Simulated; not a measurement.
# Si2Ni6, PBEsol: a self-consistent calculation at fixed positions

Program: an electronic-structure code (development build), plane waves with its own PAW datasets. The cell is a known structure type with other elements put in, then strained and with its atoms displaced. It was generated, and needn't be a real material.

## Input

Lengths are in Å, energies in eV and positions fractional. Keys for the starting density, mixing and convergence are left out.

```yaml
crystal:
  lattice:
    - [4.466624, -8.9e-05, -6.7e-05]
    - [-8.9e-05, 4.467011, -0.000339]
    - [-6.7e-05, -0.000339, 4.466699]
  atoms:
    - { symbol: Si, position: [0.966068, 0.980648, 0.003892] }
    - { symbol: Si, position: [0.476912, 0.47124, 0.533094] }
    - { symbol: Ni, position: [0.225288, 0.000803, 0.504421] }
    - { symbol: Ni, position: [0.477457, 0.757494, 0.984555] }
    - { symbol: Ni, position: [0.767498, 0.983055, 0.496367] }
    - { symbol: Ni, position: [0.521462, 0.230037, 0.961378] }
    - { symbol: Ni, position: [0.984559, 0.501564, 0.74127] }
    - { symbol: Ni, position: [0.997133, 0.523765, 0.264556] }
kpoints:
  mp_grid: { grid: [4, 4, 4], shift: [0.0, 0.0, 0.0] }
magnetization:
  spin_polarized: false
scf:
  occupations: { method: fermi_dirac, width: 0.0561 }
  lower_state_search: "off"
hamiltonian:
  pseudopotentials: { kind: paw }
  xc: pbesol
basis:
  ecutwfc: 420
```

## Result

- Free energy: -36074.4866 eV per cell, -4509.3108 eV per atom (its zero depends on the PAW datasets)
- Energy extrapolated to zero smearing: -36074.4518 eV per cell
- Valence electrons: 116
- k-points at the start of the run: 36
- Spin: not polarised

Electrons near each atom are the smooth valence density's integral over a sphere (radii in Å: Si 1.40, Ni 1.38). The spheres may overlap, only waves up to 11 Å⁻¹ are summed, and the values aren't ionic charges.

| Atom | Electrons |
|---|---|
| Si 1 | 3.79 |
| Si 2 | 3.76 |
| Ni 3 | 18.24 |
| Ni 4 | 18.12 |
| Ni 5 | 18.28 |
| Ni 6 | 18.20 |
| Ni 7 | 18.23 |
| Ni 8 | 18.09 |

Long-wave Fourier components of the smooth valence density, as its integral over the cell times exp(-iG·r), in electrons:

| h k l | d, Å | Re | Im |
|---|---|---|---|
| 0 1 0 | 4.467 | 2.81 | 4.07 |
| 0 0 1 | 4.467 | -2.77 | 5.86 |
| 1 0 0 | 4.467 | 4.36 | 1.96 |
| 0 1 -1 | 3.159 | -25.1 | -0.84 |
| 1 -1 0 | 3.159 | -26.2 | -3.68 |
| 1 0 -1 | 3.159 | -30.0 | 5.14 |
| 1 1 0 | 3.159 | -21.9 | 1.69 |
| 1 0 1 | 3.158 | -31.2 | -4.85 |
| 0 1 1 | 3.158 | -17.1 | -0.73 |
| 1 -1 1 | 2.579 | -6.76 | -0.04 |
| 1 1 -1 | 2.579 | -0.29 | -0.70 |
| 1 -1 -1 | 2.579 | -10.0 | 2.02 |
| 1 1 1 | 2.579 | 2.75 | -0.24 |
| 0 2 0 | 2.233 | 22.9 | -2.90 |

This state isn't known to be the ground state.
